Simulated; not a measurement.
# F3KMnZr2Pb2, LDA: a self-consistent calculation at fixed positions

Program: an electronic-structure code (development build), plane waves with its own PAW datasets. The cell is a stack of two films. It was generated, and needn't be a real material.

## Input

Lengths are in Å, energies in eV and positions fractional. Keys for the starting density, mixing and convergence are left out.

```yaml
crystal:
  lattice:
    - [3.905357, 0.11331, -0.050305]
    - [-0.11331, -3.861943, 0.032244]
    - [-0.15178, -0.097288, 12.307091]
  atoms:
    - { symbol: F, position: [0.27268, 0.236127, 0.101296] }
    - { symbol: F, position: [0.291281, 0.63309, 0.328301] }
    - { symbol: F, position: [0.770483, 0.118079, 0.337743] }
    - { symbol: K, position: [0.793427, 0.652883, 0.111131] }
    - { symbol: Mn, position: [0.290711, 0.193608, 0.32068] }
    - { symbol: Zr, position: [0.84703, 0.346225, 0.520041] }
    - { symbol: Zr, position: [0.838604, 0.35103, 0.772954] }
    - { symbol: Pb, position: [0.376381, 0.873904, 0.654276] }
    - { symbol: Pb, position: [0.392757, 0.849043, 0.910623] }
kpoints:
  mp_grid: { grid: [5, 5, 2], shift: [0.5, 0.5, 0.0] }
magnetization:
  spin_polarized: true
scf:
  occupations: { method: fermi_dirac }
hamiltonian:
  pseudopotentials: { kind: paw }
  xc: lda
basis:
  ecutwfc: 420
```

## Result

- Free energy: -39078.9903 eV per cell, -4342.1100 eV per atom (its zero depends on the PAW datasets)
- Energy extrapolated to zero smearing: -39078.8991 eV per cell
- Valence electrons: 97
- k-points at the start of the run: 26
- Spin: collinear
- Total spin moment of the cell: about 3.9 μB

Electrons near each atom are the smooth valence density's integral over a sphere (radii in Å: F 0.96, K 1.40, Mn 1.40, Zr 1.40, Pb 1.40). The spheres may overlap, only waves up to 11 Å⁻¹ are summed, and the values aren't ionic charges. The spin moments are the program's own, from other spheres that don't overlap.

| Atom | Electrons | Spin moment, μB |
|---|---|---|
| F 1 | 6.63 | 0.01 |
| F 2 | 6.78 | 0.09 |
| F 3 | 6.72 | 0.08 |
| K 4 | 7.88 | 0.00 |
| Mn 5 | 15.11 | 3.14 |
| Zr 6 | 9.87 | -0.16 |
| Zr 7 | 9.98 | -0.02 |
| Pb 8 | 12.25 | 0.01 |
| Pb 9 | 12.09 | -0.01 |

Long-wave Fourier components of the smooth valence density, as its integral over the cell times exp(-iG·r), in electrons:

| h k l | d, Å | Re | Im |
|---|---|---|---|
| 0 0 1 | 12.303 | -6.89 | -3.78 |
| 0 0 2 | 6.152 | -10.9 | 7.84 |
| 0 0 3 | 4.101 | 16.4 | -0.74 |
| 1 0 0 | 3.900 | -8.73 | -11.3 |
| 0 1 0 | 3.857 | 4.79 | -9.81 |
| 1 0 -1 | 3.744 | 4.95 | -0.21 |
| 0 1 1 | 3.696 | -12.4 | 12.5 |
| 1 0 1 | 3.691 | -12.4 | -4.08 |
| 0 1 -1 | 3.664 | 12.3 | 9.83 |
| 1 0 -2 | 3.331 | -4.72 | 9.73 |
| 0 1 2 | 3.290 | 3.91 | 10.4 |
| 1 0 2 | 3.258 | 8.33 | 2.24 |
| 0 1 -2 | 3.245 | -8.57 | 0.61 |
| 0 0 4 | 3.076 | -17.3 | -19.7 |

This state isn't known to be the ground state.
